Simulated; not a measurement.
# Cd4Sn2, a composed functional: a self-consistent calculation at fixed positions

Program: an electronic-structure code (development build), plane waves with its own PAW datasets. The cell is disordered. It was generated, and needn't be a real material.

## Input

Lengths are in Å, energies in eV and positions fractional. Keys for the starting density, mixing and convergence are left out.

```yaml
crystal:
  lattice:
    - [5.333412, 1.103772, 0.240024]
    - [-1.148839, 5.59321, 0.771805]
    - [0.612023, 1.152821, 4.446122]
  atoms:
    - { symbol: Cd, position: [0.496563, 0.800978, 0.752142] }
    - { symbol: Cd, position: [0.497238, 0.12811, 0.123186] }
    - { symbol: Cd, position: [0.380985, 0.409801, 0.532339] }
    - { symbol: Cd, position: [0.915236, 0.439607, 0.281032] }
    - { symbol: Sn, position: [0.018032, 0.053372, 0.013834] }
    - { symbol: Sn, position: [0.019111, 0.74531, 0.632226] }
kpoints:
  mp_grid: { grid: [4, 4, 4], shift: [0.5, 0.5, 0.5] }
magnetization:
  spin_polarized: false
scf:
  occupations: { method: fermi_dirac }
  lower_state_search: "off"
hamiltonian:
  pseudopotentials: { kind: paw }
  xc: { exchange: { b88: 0.44, pbe: 0.56 }, correlation: pbe }
basis:
  ecutwfc: 420
```

## Result

- Free energy: -45115.2609 eV per cell, -7519.2101 eV per atom (its zero depends on the PAW datasets)
- Energy extrapolated to zero smearing: -45115.2185 eV per cell
- Valence electrons: 108
- k-points at the start of the run: 32
- Spin: not polarised

Electrons near each atom are the smooth valence density's integral over a sphere (radii in Å: Cd 1.40, Sn 1.40). The spheres may overlap, only waves up to 11 Å⁻¹ are summed, and the values aren't ionic charges.

| Atom | Electrons |
|---|---|
| Cd 1 | 18.82 |
| Cd 2 | 18.85 |
| Cd 3 | 18.87 |
| Cd 4 | 18.80 |
| Sn 5 | 12.38 |
| Sn 6 | 12.42 |

Long-wave Fourier components of the smooth valence density, as its integral over the cell times exp(-iG·r), in electrons:

| h k l | d, Å | Re | Im |
|---|---|---|---|
| 0 1 0 | 5.396 | -2.80 | -4.11 |
| 1 0 0 | 5.301 | -9.72 | -6.29 |
| 0 0 1 | 4.231 | -3.84 | -0.96 |
| 0 1 1 | 4.101 | -1.25 | -0.66 |
| 1 -1 0 | 3.932 | -7.72 | -3.93 |
| 1 0 1 | 3.763 | 11.0 | -5.35 |
| 1 1 0 | 3.647 | -11.1 | 4.26 |
| 1 1 1 | 3.547 | -1.78 | -2.18 |
| 1 -1 -1 | 3.006 | 7.70 | -17.6 |
| 1 0 -1 | 2.985 | -9.03 | 19.3 |
| 0 1 -1 | 2.876 | 55.5 | -13.3 |
| 1 -1 1 | 2.769 | -23.0 | 13.5 |
| 0 2 1 | 2.755 | -6.74 | -50.0 |
| 0 2 0 | 2.698 | 2.27 | 9.80 |

This state isn't known to be the ground state.
